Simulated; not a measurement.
# SrSnHGa, r2SCAN: a self-consistent calculation at fixed positions

Program: an electronic-structure code (development build), plane waves with its own PAW datasets. The cell is strained, with displaced atoms. It was generated, and needn't be a real material.

## Input

Lengths are in Å, energies in eV and positions fractional. Keys for the starting density, mixing and convergence are left out.

```yaml
crystal:
  lattice:
    - [4.579699, 0.027567, -0.007811]
    - [-2.265976, 3.970697, -0.021528]
    - [-0.009045, -0.034008, 5.267508]
  atoms:
    - { symbol: Sr, position: [0.010797, 0.000696, 0.008345] }
    - { symbol: Sn, position: [0.325953, 0.653751, 0.449735] }
    - { symbol: H, position: [0.68522, 0.351478, 0.935113] }
    - { symbol: Ga, position: [0.676339, 0.322946, 0.611876] }
kpoints:
  mp_grid: { grid: [5, 5, 4], shift: [0.5, 0.5, 0.5] }
magnetization:
  spin_polarized: false
scf:
  occupations: { method: fermi_dirac, width: 0.0262 }
  lower_state_search: "off"
hamiltonian:
  pseudopotentials: { kind: paw }
  xc: r2scan
basis:
  ecutwfc: 500
```

## Result

- Free energy: -13402.0790 eV per cell, -3350.5198 eV per atom (its zero depends on the PAW datasets)
- Energy extrapolated to zero smearing: -13402.0790 eV per cell
- Valence electrons: 38
- k-points at the start of the run: 50
- Spin: not polarised

Electrons near each atom are the smooth valence density's integral over a sphere (radii in Å: Sr 1.40, Sn 1.40, H 0.66, Ga 1.40). The spheres may overlap, only waves up to 11 Å⁻¹ are summed, and the values aren't ionic charges.

| Atom | Electrons |
|---|---|
| Sr 1 | 7.95 |
| Sn 2 | 12.30 |
| H 3 | 0.67 |
| Ga 4 | 12.04 |

Long-wave Fourier components of the smooth valence density, as its integral over the cell times exp(-iG·r), in electrons:

| h k l | d, Å | Re | Im |
|---|---|---|---|
| 0 0 1 | 5.267 | -11.5 | 3.72 |
| 1 0 0 | 3.991 | -3.63 | 0.65 |
| 0 1 0 | 3.984 | -4.85 | -1.68 |
| 1 -1 0 | 3.950 | -5.44 | -0.46 |
| 0 1 -1 | 3.197 | 4.40 | 0.70 |
| 1 0 -1 | 3.195 | 19.7 | 2.97 |
| 1 0 1 | 3.167 | 3.41 | -0.71 |
| 1 -1 1 | 3.165 | 20.0 | -5.15 |
| 0 1 1 | 3.158 | 20.0 | -2.38 |
| 1 -1 -1 | 3.155 | 5.18 | 0.42 |
| 0 0 2 | 2.634 | 11.5 | -4.04 |
| 1 1 0 | 2.310 | 17.5 | 0.47 |
| 2 -1 0 | 2.290 | 17.3 | -1.82 |
| 1 -2 0 | 2.286 | 17.2 | -2.28 |

This state isn't known to be the ground state.
